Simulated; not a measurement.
# Pb4Pd2, a composed functional: a self-consistent calculation at fixed positions

Program: an electronic-structure code (development build), plane waves with its own PAW datasets. The cell is strained, with displaced atoms. It was generated, and needn't be a real material.

## Input

Lengths are in Å, energies in eV and positions fractional. Keys for the starting density, mixing and convergence are left out.

```yaml
crystal:
  lattice:
    - [-3.497449, 3.502526, 2.964709]
    - [3.518717, -3.451841, 2.930168]
    - [3.473693, 3.428085, -2.905196]
  atoms:
    - { symbol: Pb, position: [0.732078, 0.176334, 0.82068] }
    - { symbol: Pb, position: [0.172192, 0.329367, 0.475363] }
    - { symbol: Pb, position: [0.286896, 0.812993, 0.14692] }
    - { symbol: Pb, position: [0.824123, 0.687251, 0.475896] }
    - { symbol: Pd, position: [0.287216, 0.250246, 0.058592] }
    - { symbol: Pd, position: [0.755041, 0.780093, 0.045986] }
kpoints:
  mp_grid: { grid: [4, 4, 4], shift: [0.0, 0.0, 0.0] }
magnetization:
  spin_polarized: false
scf:
  occupations: { method: gaussian, width: 0.1766 }
  lower_state_search: "off"
hamiltonian:
  pseudopotentials: { kind: paw }
  xc:
    exchange: { pbe: { weight: 1.0, kappa: 1.102, mu: 0.1022 } }
    correlation: pbesol
basis:
  ecutwfc: 420
```

## Result

- Free energy: -60653.9408 eV per cell, -10108.9901 eV per atom (its zero depends on the PAW datasets)
- Energy extrapolated to zero smearing: -60653.9231 eV per cell
- Valence electrons: 92
- k-points at the start of the run: 36
- Spin: not polarised

Electrons near each atom are the smooth valence density's integral over a sphere (radii in Å: Pb 1.40, Pd 1.40). The spheres may overlap, only waves up to 11 Å⁻¹ are summed, and the values aren't ionic charges.

| Atom | Electrons |
|---|---|
| Pb 1 | 12.01 |
| Pb 2 | 12.07 |
| Pb 3 | 12.06 |
| Pb 4 | 12.09 |
| Pd 5 | 17.38 |
| Pd 6 | 17.35 |

Long-wave Fourier components of the smooth valence density, as the integral over the cell of the density times exp(-iG·r), in electrons:

| h k l | d, Å | Re | Im |
|---|---|---|---|
| 1 -1 0 | 4.939 | 22.0 | 1.64 |
| 0 0 1 | 4.905 | 18.5 | -11.9 |
| 1 0 0 | 4.528 | 2.97 | 0.71 |
| 0 1 0 | 4.523 | 2.43 | 0.49 |
| 1 0 -1 | 4.490 | 4.15 | -1.51 |
| 0 1 -1 | 4.452 | 1.05 | -0.10 |
| 1 -1 -1 | 3.496 | 9.39 | 9.28 |
| 1 -1 1 | 3.465 | 1.16 | -11.3 |
| 1 1 -1 | 2.947 | 4.73 | -6.84 |
| 0 1 1 | 2.769 | 20.3 | 1.90 |
| 2 -1 0 | 2.767 | 6.08 | 2.26 |
| 2 -1 -1 | 2.766 | -30.6 | 3.22 |
| 1 -2 0 | 2.763 | -15.6 | -0.11 |
| 1 0 1 | 2.762 | -21.5 | -0.18 |

This state isn't known to be the ground state.
